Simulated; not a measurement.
# Ba2CaRhH6, HSE06: a self-consistent calculation at fixed positions

Program: an electronic-structure code (development build), plane waves with its own PAW datasets. The cell is a known structure type with other elements put in, at an estimated volume. It was generated, and needn't be a real material.

## Input

Lengths are in Å, energies in eV and positions fractional. Keys for the starting density, mixing and convergence are left out.

```yaml
crystal:
  lattice:
    - [0.0, 4.066168, 4.066168]
    - [4.066168, 0.0, 4.066168]
    - [4.066168, 4.066168, 0.0]
  atoms:
    - { symbol: Ba, position: [0.25, 0.25, 0.25] }
    - { symbol: Ba, position: [0.75, 0.75, 0.75] }
    - { symbol: Ca, position: [0.5, 0.5, 0.5] }
    - { symbol: Rh, position: [0.0, 0.0, 0.0] }
    - { symbol: H, position: [0.767, 0.233, 0.233] }
    - { symbol: H, position: [0.233, 0.767, 0.233] }
    - { symbol: H, position: [0.233, 0.767, 0.767] }
    - { symbol: H, position: [0.767, 0.233, 0.767] }
    - { symbol: H, position: [0.233, 0.233, 0.767] }
    - { symbol: H, position: [0.767, 0.767, 0.233] }
kpoints:
  mp_grid: { grid: [2, 2, 2], shift: [0, 0, 0] }
magnetization:
  spin_polarized: false
scf:
  occupations: { method: fermi_dirac }
hamiltonian:
  pseudopotentials: { kind: paw }
  xc: hse06
basis:
  ecutwfc: 420
```

## Result

The hybrid ran on the mesh above. Its free energy and density were then corrected to a 4×4×4 mesh, by adding the change that a PBE run showed between the two meshes.

- Free energy: -20229.7874 eV per cell, -2022.9787 eV per atom (its zero depends on the PAW datasets)
- Valence electrons: 53
- k-points at the start of the run: 3
- Spin: not polarised

Electrons near each atom are the smooth valence density's integral over a sphere (radii in Å: Ba 1.40, Ca 1.40, Rh 1.40, H 0.66). The spheres may overlap, only waves up to 11 Å⁻¹ are summed, and the values aren't ionic charges.

| Atom | Electrons |
|---|---|
| Ba 1 | 7.41 |
| Ba 2 | 7.41 |
| Ca 3 | 8.64 |
| Rh 4 | 16.37 |
| H 5 | 0.66 |
| H 6 | 0.66 |
| H 7 | 0.66 |
| H 8 | 0.66 |
| H 9 | 0.66 |
| H 10 | 0.66 |

Long-wave Fourier components of the smooth valence density, as its integral over the cell times exp(-iG·r), in electrons:

| h k l | d, Å | Re | Im |
|---|---|---|---|
| 0 0 1 | 4.695 | 7.14 | 0.00 |
| 0 1 0 | 4.695 | 7.14 | 0.00 |
| 1 0 0 | 4.695 | 7.14 | 0.00 |
| 1 1 1 | 4.695 | 7.14 | 0.00 |
| 0 1 1 | 4.066 | 11.3 | 0.00 |
| 1 0 1 | 4.066 | 11.3 | 0.00 |
| 1 1 0 | 4.066 | 11.3 | 0.00 |
| 0 1 -1 | 2.875 | 20.7 | 0.00 |
| 1 0 -1 | 2.875 | 20.7 | 0.00 |
| 1 1 2 | 2.875 | 20.7 | 0.00 |
| 1 2 1 | 2.875 | 20.7 | 0.00 |
| 1 -1 0 | 2.875 | 20.7 | 0.00 |
| 2 1 1 | 2.875 | 20.7 | 0.00 |
| 0 1 2 | 2.452 | 3.98 | 0.00 |

This state isn't known to be the ground state.
